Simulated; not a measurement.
# Si2Al3Dy2, PBE: a self-consistent calculation at fixed positions

Program: an electronic-structure code (development build), plane waves with its own PAW datasets. The cell matches entry 1535329 of the Crystallography Open Database, at 1.019 times its volume per atom.

## Input

Lengths are in Å, energies in eV and positions fractional. Keys for the starting density, mixing and convergence are left out.

```yaml
crystal:
  lattice:
    - [0.0, 4.048749, 0.0]
    - [5.093669, -2.024375, 0.0]
    - [1.257506, 0.0, -6.495922]
  atoms:
    - { symbol: Si, position: [0.0933, 0.1866, 0.3604] }
    - { symbol: Si, position: [0.9067, 0.8134, 0.6396] }
    - { symbol: Al, position: [0.3055, 0.611, 0.8658] }
    - { symbol: Al, position: [0.6945, 0.389, 0.1342] }
    - { symbol: Dy, position: [0.61961, 0.23922, 0.67754] }
    - { symbol: Dy, position: [0.38039, 0.76078, 0.32246] }
    - { symbol: Al, position: [0.0, 0.0, 0.0] }
kpoints:
  mp_grid: { grid: [5, 4, 3], shift: [0.5, 0.0, 0.5] }
magnetization:
  spin_polarized: false
scf:
  occupations: { method: fermi_dirac }
  lower_state_search: "off"
hamiltonian:
  pseudopotentials: { kind: paw }
  xc: pbe
basis:
  ecutwfc: 420
```

## Result

- Free energy: -24091.3458 eV per cell, -3441.6208 eV per atom (its zero depends on the PAW datasets)
- Energy extrapolated to zero smearing: -24090.5912 eV per cell
- Valence electrons: 57
- k-points at the start of the run: 31
- Spin: not polarised

Electrons near each atom are the smooth valence density's integral over a sphere (radii in Å: Si 1.40, Al 1.40, Dy 1.40). The spheres may overlap, only waves up to 11 Å⁻¹ are summed, and the values aren't ionic charges.

| Atom | Electrons |
|---|---|
| Si 1 | 3.51 |
| Si 2 | 3.51 |
| Al 3 | 2.09 |
| Al 4 | 2.09 |
| Dy 5 | 18.01 |
| Dy 6 | 18.01 |
| Al 7 | 2.06 |

Long-wave Fourier components of the smooth valence density, as its integral over the cell times exp(-iG·r), in electrons:

| h k l | d, Å | Re | Im |
|---|---|---|---|
| 0 0 1 | 6.496 | -14.6 | 0.00 |
| 0 1 0 | 5.001 | 3.34 | 0.00 |
| 0 1 1 | 4.386 | 21.6 | 0.00 |
| 1 -1 0 | 3.753 | -17.9 | 0.00 |
| 1 0 0 | 3.753 | -17.9 | 0.00 |
| 0 1 -1 | 3.642 | -24.1 | 0.00 |
| 1 -1 -1 | 3.355 | -9.28 | 0.00 |
| 1 0 1 | 3.355 | -9.28 | 0.00 |
| 0 0 2 | 3.248 | -16.4 | 0.00 |
| 1 0 -1 | 3.154 | 23.6 | 0.00 |
| 1 -1 1 | 3.154 | 23.6 | 0.00 |
| 0 1 2 | 2.996 | -19.1 | 0.00 |
| 1 -2 0 | 2.574 | 14.3 | 0.00 |
| 1 1 0 | 2.574 | 14.3 | 0.00 |

This state isn't known to be the ground state.
